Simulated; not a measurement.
# Os2Ba2O6, PBE: a self-consistent calculation at fixed positions

Program: an electronic-structure code (development build), plane waves with its own PAW datasets. The cell is a known structure type with other elements put in, at an estimated volume. It was generated, and needn't be a real material.

## Input

Lengths are in Å, energies in eV and positions fractional. Keys for the starting density, mixing and convergence are left out.

```yaml
crystal:
  lattice:
    - [4.094199, 0.0, 4.094199]
    - [0.0, 4.094199, 0.0]
    - [4.094199, 0.0, -4.094199]
  atoms:
    - { symbol: Os, position: [0.0, 0.0, 0.0], spin: 2.0 }
    - { symbol: Os, position: [0.5, 0.0, 0.5], spin: 2.0 }
    - { symbol: Ba, position: [0.0, 0.5, 0.5] }
    - { symbol: Ba, position: [0.5, 0.5, 0.0] }
    - { symbol: O, position: [0.25, 0.0, 0.25] }
    - { symbol: O, position: [0.75, 0.0, 0.75] }
    - { symbol: O, position: [0.0, 0.5, 0.0] }
    - { symbol: O, position: [0.5, 0.5, 0.5] }
    - { symbol: O, position: [0.25, 0.0, 0.75] }
    - { symbol: O, position: [0.75, 0.0, 0.25] }
kpoints:
  mp_grid: { grid: [3, 5, 3], shift: [0.0, 0.5, 0.0] }
magnetization:
  spin_polarized: true
scf:
  occupations: { method: fermi_dirac }
hamiltonian:
  pseudopotentials: { kind: paw }
  xc: pbe
total_charge: 2
basis:
  ecutwfc: 420
```

## Result

- Free energy: -38100.3128 eV per cell, -3810.0313 eV per atom (its zero depends on the PAW datasets)
- Energy extrapolated to zero smearing: -38100.2158 eV per cell
- Valence electrons: 86
- k-points at the start of the run: 9
- Spin: collinear, with every site's spin moment under 0.01 μB

Electrons near each atom are the smooth valence density's integral over a sphere (radii in Å: Os 1.40, Ba 1.40, O 0.95). The spheres may overlap, only waves up to 11 Å⁻¹ are summed, and the values aren't ionic charges.

| Atom | Electrons |
|---|---|
| Os 1 | 14.74 |
| Os 2 | 14.74 |
| Ba 3 | 7.31 |
| Ba 4 | 7.31 |
| O 5 | 5.60 |
| O 6 | 5.60 |
| O 7 | 5.60 |
| O 8 | 5.60 |
| O 9 | 5.60 |
| O 10 | 5.60 |

Long-wave Fourier components of the smooth valence density, as its integral over the cell times exp(-iG·r), in electrons:

| h k l | d, Å | Re | Im |
|---|---|---|---|
| 1 0 1 | 4.094 | 21.9 | 0.00 |
| 0 1 0 | 4.094 | 21.9 | 0.00 |
| 1 0 -1 | 4.094 | 21.9 | 0.00 |
| 0 0 2 | 2.895 | 14.7 | 0.00 |
| 1 1 1 | 2.895 | 14.7 | 0.00 |
| 1 1 -1 | 2.895 | 14.7 | 0.00 |
| 1 -1 1 | 2.895 | 14.7 | 0.00 |
| 1 -1 -1 | 2.895 | 14.7 | 0.00 |
| 2 0 0 | 2.895 | 14.7 | 0.00 |
| 0 1 2 | 2.364 | -12.4 | 0.00 |
| 0 1 -2 | 2.364 | -12.4 | 0.00 |
| 2 1 0 | 2.364 | -12.4 | 0.00 |
| 2 -1 0 | 2.364 | -12.4 | 0.00 |
| 2 0 2 | 2.047 | 31.0 | 0.00 |

This state isn't known to be the ground state.
